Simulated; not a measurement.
# La2SiMgO6, r2SCAN: a self-consistent calculation at fixed positions

Program: an electronic-structure code (development build), plane waves with its own PAW datasets. The cell is a known structure type with other elements put in, at an estimated volume. It was generated, and needn't be a real material.

## Input

Lengths are in Å, energies in eV and positions fractional. Keys for the starting density, mixing and convergence are left out.

```yaml
crystal:
  lattice:
    - [2.738232, 1.580917, 4.414125]
    - [-2.738232, 1.580917, 4.414125]
    - [0.0, -3.161835, 4.414125]
  atoms:
    - { symbol: La, position: [0.752, 0.752, 0.752] }
    - { symbol: Si, position: [0.503, 0.503, 0.503] }
    - { symbol: Mg, position: [0.0, 0.0, 0.0] }
    - { symbol: O, position: [0.69, 0.255, 0.789] }
    - { symbol: O, position: [0.789, 0.69, 0.255] }
    - { symbol: O, position: [0.255, 0.789, 0.69] }
    - { symbol: O, position: [0.208, 0.324, 0.735] }
    - { symbol: O, position: [0.735, 0.208, 0.324] }
    - { symbol: O, position: [0.324, 0.735, 0.208] }
    - { symbol: La, position: [0.248, 0.248, 0.248] }
kpoints:
  mp_grid: { grid: [4, 4, 4], shift: [0.5, 0.5, 0.5] }
magnetization:
  spin_polarized: false
scf:
  occupations: { method: cold, width: 0.0825 }
  lower_state_search: "off"
hamiltonian:
  pseudopotentials: { kind: paw }
  xc: r2scan
basis:
  ecutwfc: 500
```

## Result

- Free energy: -18524.8116 eV per cell, -1852.4812 eV per atom (its zero depends on the PAW datasets)
- Energy extrapolated to zero smearing: -18524.8116 eV per cell
- Valence electrons: 72
- k-points at the start of the run: 12
- Spin: not polarised

Electrons near each atom are the smooth valence density's integral over a sphere (radii in Å: La 1.40, Si 1.40, Mg 1.40, O 0.95). The spheres may overlap, only waves up to 11 Å⁻¹ are summed, and the values aren't ionic charges.

| Atom | Electrons |
|---|---|
| La 1 | 8.19 |
| Si 2 | 5.45 |
| Mg 3 | 9.91 |
| O 4 | 5.81 |
| O 5 | 5.81 |
| O 6 | 5.81 |
| O 7 | 5.81 |
| O 8 | 5.81 |
| O 9 | 5.81 |
| La 10 | 8.15 |

Long-wave Fourier components of the smooth valence density, as its integral over the cell times exp(-iG·r), in electrons:

| h k l | d, Å | Re | Im |
|---|---|---|---|
| 0 1 0 | 4.465 | 4.04 | 0.24 |
| 0 0 1 | 4.465 | 4.04 | 0.24 |
| 1 0 0 | 4.465 | 4.04 | 0.24 |
| 1 1 1 | 4.414 | 2.41 | 0.09 |
| 0 1 1 | 3.856 | 7.36 | 0.58 |
| 1 0 1 | 3.856 | 7.36 | 0.58 |
| 1 1 0 | 3.856 | 7.36 | 0.58 |
| 0 1 -1 | 2.738 | 4.91 | 0.74 |
| 1 0 -1 | 2.738 | 4.91 | -0.74 |
| 1 -1 0 | 2.738 | 4.91 | 0.74 |
| 1 1 2 | 2.715 | 6.81 | 0.49 |
| 1 2 1 | 2.715 | 6.81 | 0.49 |
| 2 1 1 | 2.715 | 6.81 | 0.49 |
| 1 1 -1 | 2.334 | 7.05 | -0.62 |

This state isn't known to be the ground state.
